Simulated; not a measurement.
# H6RuMg2, PBE: a self-consistent calculation at fixed positions

Program: an electronic-structure code (development build), plane waves with its own PAW datasets. The cell is a known structure type with other elements put in, then strained and with its atoms displaced. It was generated, and needn't be a real material.

## Input

Lengths are in Å, energies in eV and positions fractional. Keys for the starting density, mixing and convergence are left out.

```yaml
crystal:
  lattice:
    - [-0.01378, 3.101236, 3.158538]
    - [3.256183, -0.084252, 3.22901]
    - [3.217316, 3.13284, -0.045385]
  atoms:
    - { symbol: H, position: [0.764963, 0.234054, 0.252278] }
    - { symbol: H, position: [0.244424, 0.747168, 0.259326] }
    - { symbol: H, position: [0.232607, 0.748026, 0.766824] }
    - { symbol: H, position: [0.7441, 0.243959, 0.766548] }
    - { symbol: H, position: [0.271692, 0.219952, 0.750467] }
    - { symbol: H, position: [0.761989, 0.738561, 0.225804] }
    - { symbol: Ru, position: [0.007827, 0.984577, 0.00699] }
    - { symbol: Mg, position: [0.273103, 0.234256, 0.236546] }
    - { symbol: Mg, position: [0.761034, 0.744649, 0.741925] }
kpoints:
  mp_grid: { grid: [5, 5, 5], shift: [0.5, 0.5, 0.5] }
magnetization:
  spin_polarized: false
scf:
  occupations: { method: fermi_dirac }
  lower_state_search: "off"
hamiltonian:
  pseudopotentials: { kind: paw }
  xc: pbe
basis:
  ecutwfc: 420
```

## Result

- Free energy: -9823.7641 eV per cell, -1091.5293 eV per atom (its zero depends on the PAW datasets)
- Energy extrapolated to zero smearing: -9823.7641 eV per cell
- Valence electrons: 42
- k-points at the start of the run: 63
- Spin: not polarised

Electrons near each atom are the smooth valence density's integral over a sphere (radii in Å: H 0.66, Ru 1.40, Mg 1.40). The spheres may overlap, only waves up to 11 Å⁻¹ are summed, and the values aren't ionic charges.

| Atom | Electrons |
|---|---|
| H 1 | 0.75 |
| H 2 | 0.78 |
| H 3 | 0.78 |
| H 4 | 0.75 |
| H 5 | 0.75 |
| H 6 | 0.76 |
| Ru 7 | 16.46 |
| Mg 8 | 9.11 |
| Mg 9 | 9.11 |

Long-wave Fourier components of the smooth valence density, as its integral over the cell times exp(-iG·r), in electrons:

| h k l | d, Å | Re | Im |
|---|---|---|---|
| 0 1 0 | 3.777 | 12.3 | 1.18 |
| 0 0 1 | 3.717 | 12.0 | -0.49 |
| 1 0 0 | 3.667 | 10.9 | -0.49 |
| 1 1 1 | 3.645 | 11.1 | 0.03 |
| 0 1 1 | 3.243 | -2.71 | -1.19 |
| 1 1 0 | 3.215 | -2.86 | 1.26 |
| 1 0 1 | 3.157 | -2.98 | -0.44 |
| 0 1 -1 | 2.295 | 18.3 | 0.91 |
| 1 2 1 | 2.292 | 18.3 | 1.57 |
| 1 -1 0 | 2.281 | 18.0 | -3.36 |
| 1 0 -1 | 2.275 | 18.1 | -1.96 |
| 1 1 2 | 2.244 | 17.9 | 1.23 |
| 2 1 1 | 2.213 | 17.7 | -1.28 |
| 0 2 1 | 1.969 | 4.40 | 0.64 |

This state isn't known to be the ground state.
